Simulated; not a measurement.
# LiGa3Pd, PBE: a self-consistent calculation at fixed positions

Program: an electronic-structure code (development build), plane waves with its own PAW datasets. The cell is a known structure type with other elements put in, then strained and with its atoms displaced. It was generated, and needn't be a real material.

## Input

Lengths are in Å, energies in eV and positions fractional. Keys for the starting density, mixing and convergence are left out.

```yaml
crystal:
  lattice:
    - [0.029776, 4.322092, -0.010537]
    - [4.352018, 0.029776, 0.000374]
    - [2.190421, 2.189329, -5.491527]
  atoms:
    - { symbol: Li, position: [0.642813, 0.649502, 0.741004] }
    - { symbol: Ga, position: [0.768991, 0.221865, 0.49315] }
    - { symbol: Ga, position: [0.27936, 0.757357, 0.487428] }
    - { symbol: Pd, position: [0.058506, 0.974404, 0.994588] }
    - { symbol: Ga, position: [0.34331, 0.430134, 0.196811] }
kpoints:
  mp_grid: { grid: [5, 5, 4], shift: [0.5, 0.5, 0.5] }
magnetization:
  spin_polarized: false
scf:
  occupations: { method: fermi_dirac }
  lower_state_search: "off"
hamiltonian:
  pseudopotentials: { kind: paw }
  xc: pbe
basis:
  ecutwfc: 420
```

## Result

- Free energy: -18525.6937 eV per cell, -3705.1387 eV per atom (its zero depends on the PAW datasets)
- Energy extrapolated to zero smearing: -18525.6531 eV per cell
- Valence electrons: 60
- k-points at the start of the run: 50
- Spin: not polarised

Electrons near each atom are the smooth valence density's integral over a sphere (radii in Å: Li 1.40, Ga 1.40, Pd 1.40). The spheres may overlap, only waves up to 11 Å⁻¹ are summed, and the values aren't ionic charges.

| Atom | Electrons |
|---|---|
| Li 1 | 2.88 |
| Ga 2 | 11.87 |
| Ga 3 | 11.82 |
| Pd 4 | 16.92 |
| Ga 5 | 11.93 |

Long-wave Fourier components of the smooth valence density, as its integral over the cell times exp(-iG·r), in electrons:

| h k l | d, Å | Re | Im |
|---|---|---|---|
| 0 0 1 | 5.486 | -3.46 | -9.17 |
| 0 1 0 | 4.045 | 5.53 | -0.23 |
| 0 1 1 | 4.045 | 2.93 | 8.59 |
| 1 0 1 | 4.028 | 1.91 | -3.53 |
| 1 0 0 | 4.014 | 5.32 | -11.9 |
| 1 1 1 | 3.088 | 4.39 | -0.28 |
| 1 -1 0 | 3.046 | 2.06 | 2.78 |
| 0 1 -1 | 2.800 | 11.1 | -6.31 |
| 0 1 2 | 2.800 | 17.1 | 9.20 |
| 1 0 2 | 2.799 | 11.1 | 4.16 |
| 1 0 -1 | 2.785 | 17.6 | -10.3 |
| 0 0 2 | 2.743 | 19.4 | -2.71 |
| 1 1 2 | 2.695 | 31.8 | -6.56 |
| 1 1 0 | 2.687 | 27.8 | 3.13 |

This state isn't known to be the ground state.
